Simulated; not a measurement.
# Ti4Ge2Cs3, r2SCAN: a self-consistent calculation at fixed positions

Program: an electronic-structure code (development build), plane waves with its own PAW datasets. The cell is a crystal's, with a point defect. It was generated, and needn't be a real material.

## Input

Lengths are in Å, energies in eV and positions fractional. Keys for the starting density, mixing and convergence are left out.

```yaml
crystal:
  lattice:
    - [-5.524683, 0.03858, 3.230053]
    - [0.085077, 0.017986, 6.613276]
    - [-0.002734, 8.57645, 3.331411]
  atoms:
    - { symbol: Ti, position: [0.822142, 0.564113, 0.25182] }
    - { symbol: Ti, position: [0.184607, 0.626372, 0.745608] }
    - { symbol: Ti, position: [0.685903, 0.627572, 0.753356] }
    - { symbol: Ti, position: [0.318372, 0.064873, 0.24974] }
    - { symbol: Ge, position: [0.993694, 0.368802, 0.994217] }
    - { symbol: Ge, position: [0.500143, 0.609825, 0.493289] }
    - { symbol: Cs, position: [0.833202, 0.97886, 0.409467] }
    - { symbol: Cs, position: [0.168426, 0.223507, 0.597277] }
    - { symbol: Cs, position: [0.668802, 0.060098, 0.906119] }
kpoints:
  mp_grid: { grid: [3, 4, 2], shift: [0.0, 0.5, 0.5] }
magnetization:
  spin_polarized: false
scf:
  occupations: { method: cold, width: 0.0262 }
  lower_state_search: "off"
hamiltonian:
  pseudopotentials: { kind: paw }
  xc: r2scan
basis:
  ecutwfc: 500
```

## Result

- Free energy: -35671.2107 eV per cell, -3963.4679 eV per atom (its zero depends on the PAW datasets)
- Energy extrapolated to zero smearing: -35671.2110 eV per cell
- Valence electrons: 103
- k-points at the start of the run: 12
- Spin: not polarised

Electrons near each atom are the smooth valence density's integral over a sphere (radii in Å: Ti 1.40, Ge 1.40, Cs 1.40). The spheres may overlap, only waves up to 11 Å⁻¹ are summed, and the values aren't ionic charges.

| Atom | Electrons |
|---|---|
| Ti 1 | 10.49 |
| Ti 2 | 10.54 |
| Ti 3 | 10.55 |
| Ti 4 | 10.47 |
| Ge 5 | 12.90 |
| Ge 6 | 12.94 |
| Cs 7 | 6.72 |
| Cs 8 | 6.71 |
| Cs 9 | 6.72 |

Long-wave Fourier components of the smooth valence density, as its integral over the cell times exp(-iG·r), in electrons:

| h k l | d, Å | Re | Im |
|---|---|---|---|
| 0 0 1 | 8.567 | -6.50 | 4.43 |
| 1 0 0 | 5.566 | 3.40 | 5.81 |
| 0 1 0 | 5.454 | -19.3 | 5.61 |
| 0 1 1 | 5.452 | -8.49 | -28.1 |
| 1 1 1 | 5.356 | -27.7 | 11.1 |
| 1 1 0 | 5.323 | -16.6 | -22.6 |
| 1 0 1 | 4.690 | 19.2 | 4.04 |
| 1 0 -1 | 4.644 | 14.4 | 5.08 |
| 0 0 2 | 4.284 | -7.45 | 6.28 |
| 0 1 -1 | 4.054 | 8.46 | -1.89 |
| 0 1 2 | 4.052 | -3.34 | -9.56 |
| 1 1 2 | 4.026 | 5.33 | 2.55 |
| 1 1 -1 | 3.985 | -4.69 | -8.08 |
| 1 0 2 | 3.412 | -9.45 | -0.08 |

This state isn't known to be the ground state.
